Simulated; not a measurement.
# Tb2Pb6, PBE +U: a self-consistent calculation at fixed positions

Program: an electronic-structure code (development build), plane waves with its own PAW datasets. The cell matches entry 1522522 of the Crystallography Open Database, at 0.973 times its volume per atom.

## Input

Lengths are in Å, energies in eV and positions fractional. Keys for the starting density, mixing and convergence are left out.

```yaml
crystal:
  lattice:
    - [4.77007223, 0.0, 4.77007223]
    - [0.0, 4.77007223, 0.0]
    - [4.77007223, 0.0, -4.77007223]
  atoms:
    - { symbol: Tb, position: [0.0, 0.0, 0.0] }
    - { symbol: Tb, position: [0.5, 0.0, 0.5] }
    - { symbol: Pb, position: [0.25, 0.5, 0.75] }
    - { symbol: Pb, position: [0.75, 0.5, 0.25] }
    - { symbol: Pb, position: [0.0, 0.0, 0.5] }
    - { symbol: Pb, position: [0.5, 0.0, 0.0] }
    - { symbol: Pb, position: [0.25, 0.5, 0.25] }
    - { symbol: Pb, position: [0.75, 0.5, 0.75] }
kpoints:
  mp_grid: { grid: [3, 4, 3], shift: [0.5, 0.5, 0.5] }
magnetization:
  spin_polarized: true
scf:
  occupations: { method: methfessel_paxton, width: 0.2604 }
hamiltonian:
  pseudopotentials: { kind: paw }
  xc: pbe
  hubbard: { projectors: atomic, sites: [{ species: Tb, l: f, u_eff: 5.05 }] }
basis:
  ecutwfc: 420
```

## Result

- Free energy: -91327.2088 eV per cell, -11415.9011 eV per atom (its zero depends on the PAW datasets)
- Energy extrapolated to zero smearing: -91327.2016 eV per cell
- Valence electrons: 122
- k-points at the start of the run: 18 (the crystal's symmetry wasn't imposed)
- Spin: collinear
- Total spin moment of the cell: about 0.0 μB

Electrons near each atom are the smooth valence density's integral over a sphere (radii in Å: Tb 1.40, Pb 1.40). The spheres may overlap, only waves up to 11 Å⁻¹ are summed, and the values aren't ionic charges. The spin moments are the program's own, from other spheres that don't overlap.

| Atom | Electrons | Spin moment, μB |
|---|---|---|
| Tb 1 | 16.68 | -6.19 |
| Tb 2 | 16.68 | 6.19 |
| Pb 3 | 12.10 | 0.00 |
| Pb 4 | 12.10 | 0.00 |
| Pb 5 | 12.09 | 0.00 |
| Pb 6 | 12.09 | 0.00 |
| Pb 7 | 12.10 | 0.00 |
| Pb 8 | 12.10 | 0.00 |

Long-wave Fourier components of the smooth valence density, as its integral over the cell times exp(-iG·r), in electrons:

| h k l | d, Å | Re | Im |
|---|---|---|---|
| 0 1 0 | 4.770 | 8.73 | 0.00 |
| 1 0 1 | 4.770 | 8.79 | 0.00 |
| 1 0 -1 | 4.770 | 8.79 | 0.00 |
| 0 0 2 | 3.373 | 7.99 | 0.00 |
| 1 1 1 | 3.373 | 7.99 | 0.00 |
| 1 1 -1 | 3.373 | 7.99 | 0.00 |
| 1 -1 1 | 3.373 | 7.99 | 0.00 |
| 1 -1 -1 | 3.373 | 7.99 | 0.00 |
| 2 0 0 | 3.373 | 7.99 | 0.00 |
| 0 1 2 | 2.754 | 62.0 | 0.00 |
| 0 1 -2 | 2.754 | 62.0 | 0.00 |
| 2 1 0 | 2.754 | 62.0 | 0.00 |
| 2 -1 0 | 2.754 | 62.0 | 0.00 |
| 0 2 0 | 2.385 | 52.3 | 0.00 |

This state isn't known to be the ground state. An open f shell has many self-consistent states, and a run often ends in a higher one.
